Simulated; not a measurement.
# BrK2, HSE06 with spin-orbit coupling: a self-consistent calculation at fixed positions

Program: an electronic-structure code (development build), plane waves with its own PAW datasets. The cell is a known structure type with other elements put in, then strained and with its atoms displaced. It was generated, and needn't be a real material.

## Input

Lengths are in Å, energies in eV and positions fractional. Keys for the starting density, mixing and convergence are left out.

```yaml
crystal:
  lattice:
    - [-0.042421, 4.073713, 4.027677]
    - [4.055378, -0.015999, 4.001255]
    - [4.041196, 4.033108, -0.001816]
  atoms:
    - { symbol: Br, position: [0.024089, 0.961707, 0.990699] }
    - { symbol: K, position: [0.214519, 0.283505, 0.265886] }
    - { symbol: K, position: [0.662385, 0.729713, 0.746814] }
kpoints:
  mp_grid: { grid: [2, 2, 2], shift: [0, 0, 0] }
magnetization:
  noncollinear: true
  spin_orbit: true
scf:
  occupations: { method: fermi_dirac }
hamiltonian:
  pseudopotentials: { kind: paw_fr }
  xc: hse06
basis:
  ecutwfc: 420
```

## Result

The hybrid ran on the mesh above. Its free energy and density were then corrected to a 4×4×4 mesh, by adding the change that a PBE run showed between the two meshes.

- Free energy: -5864.2815 eV per cell, -1954.7605 eV per atom (its zero depends on the PAW datasets)
- Valence electrons: 25
- k-points at the start of the run: 8
- Spin: spinor wavefunctions, with every site's spin moment under 0.01 μB

Electrons near each atom are the smooth valence density's integral over a sphere (radii in Å: Br 1.40, K 1.40). The spheres may overlap, only waves up to 11 Å⁻¹ are summed, and the values aren't ionic charges.

| Atom | Electrons |
|---|---|
| Br 1 | 6.10 |
| K 2 | 7.82 |
| K 3 | 7.83 |

Long-wave Fourier components of the smooth valence density, as its integral over the cell times exp(-iG·r), in electrons:

| h k l | d, Å | Re | Im |
|---|---|---|---|
| 1 0 0 | 4.717 | 2.88 | -1.60 |
| 0 1 0 | 4.676 | 2.55 | 1.29 |
| 0 0 1 | 4.655 | 4.12 | 0.33 |
| 1 1 1 | 4.652 | 9.72 | 2.25 |
| 0 1 1 | 4.069 | -7.79 | 2.34 |
| 1 0 1 | 4.061 | -6.93 | -4.56 |
| 1 1 0 | 4.015 | -6.57 | -3.56 |
| 1 -1 0 | 2.895 | 11.4 | 3.01 |
| 1 0 -1 | 2.868 | 11.3 | 3.42 |
| 2 1 1 | 2.864 | 8.96 | 5.22 |
| 1 1 2 | 2.855 | 10.9 | 2.82 |
| 1 2 1 | 2.848 | 10.3 | 3.12 |
| 0 1 -1 | 2.847 | 12.1 | 0.46 |
| 1 -1 -1 | 2.466 | 1.05 | -1.02 |

This state isn't known to be the ground state.
